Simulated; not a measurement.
# TlSe2Nb, revPBE0: a self-consistent calculation at fixed positions

Program: an electronic-structure code (development build), plane waves with its own PAW datasets. The cell is a known structure type with other elements put in, at an estimated volume. It was generated, and needn't be a real material.

## Input

Lengths are in Å, energies in eV and positions fractional. Keys for the starting density, mixing and convergence are left out.

```yaml
crystal:
  lattice:
    - [3.717206, 0.0, 0.0]
    - [-1.858603, 3.219197, 0.0]
    - [-1.858603, 1.073062, 7.676766]
  atoms:
    - { symbol: Tl, position: [0.1667, 0.8333, 0.5001] }
    - { symbol: Se, position: [0.39, 0.61, 0.17] }
    - { symbol: Nb, position: [0.0, 0.0, 0.0], spin: 1.0 }
    - { symbol: Se, position: [0.61, 0.39, 0.83] }
kpoints:
  mp_grid: { grid: [6, 6, 3], shift: [0, 0, 0] }
magnetization:
  spin_polarized: true
scf:
  occupations: { method: fermi_dirac }
hamiltonian:
  pseudopotentials: { kind: paw }
  xc: revpbe0
basis:
  ecutwfc: 420
```

## Result

- Free energy: -26959.2430 eV per cell, -6739.8108 eV per atom (its zero depends on the PAW datasets)
- Energy extrapolated to zero smearing: -26959.2397 eV per cell
- Valence electrons: 58
- k-points at the start of the run: 34
- Spin: collinear
- Total spin moment of the cell: about -0.1 μB

Electrons near each atom are the smooth valence density's integral over a sphere (radii in Å: Tl 1.40, Se 1.40, Nb 1.40). The spheres may overlap, only waves up to 11 Å⁻¹ are summed, and the values aren't ionic charges. The spin moments are the program's own, from other spheres that don't overlap.

| Atom | Electrons | Spin moment, μB |
|---|---|---|
| Tl 1 | 11.16 | 0.06 |
| Se 2 | 15.34 | 0.00 |
| Nb 3 | 11.56 | -0.14 |
| Se 4 | 15.35 | 0.01 |

Long-wave Fourier components of the smooth valence density, as its integral over the cell times exp(-iG·r), in electrons:

| h k l | d, Å | Re | Im |
|---|---|---|---|
| 0 0 1 | 7.677 | 14.4 | 0.01 |
| 0 0 2 | 3.838 | 3.58 | -0.01 |
| 0 1 0 | 3.188 | -6.58 | 6.36 |
| 1 0 0 | 3.188 | -6.58 | -6.36 |
| 1 -1 -1 | 3.188 | -6.58 | 6.37 |
| 0 1 1 | 3.100 | 7.63 | -6.21 |
| 1 0 -1 | 3.100 | 7.63 | 6.21 |
| 1 -1 0 | 3.100 | 7.63 | -6.21 |
| 0 1 -1 | 2.810 | -16.4 | -5.59 |
| 1 0 1 | 2.810 | -16.4 | 5.59 |
| 1 -1 -2 | 2.810 | -16.4 | -5.59 |
| 0 1 2 | 2.639 | 27.6 | 5.17 |
| 1 0 -2 | 2.639 | 27.6 | -5.17 |
| 1 -1 1 | 2.639 | 27.6 | 5.18 |

This state isn't known to be the ground state.
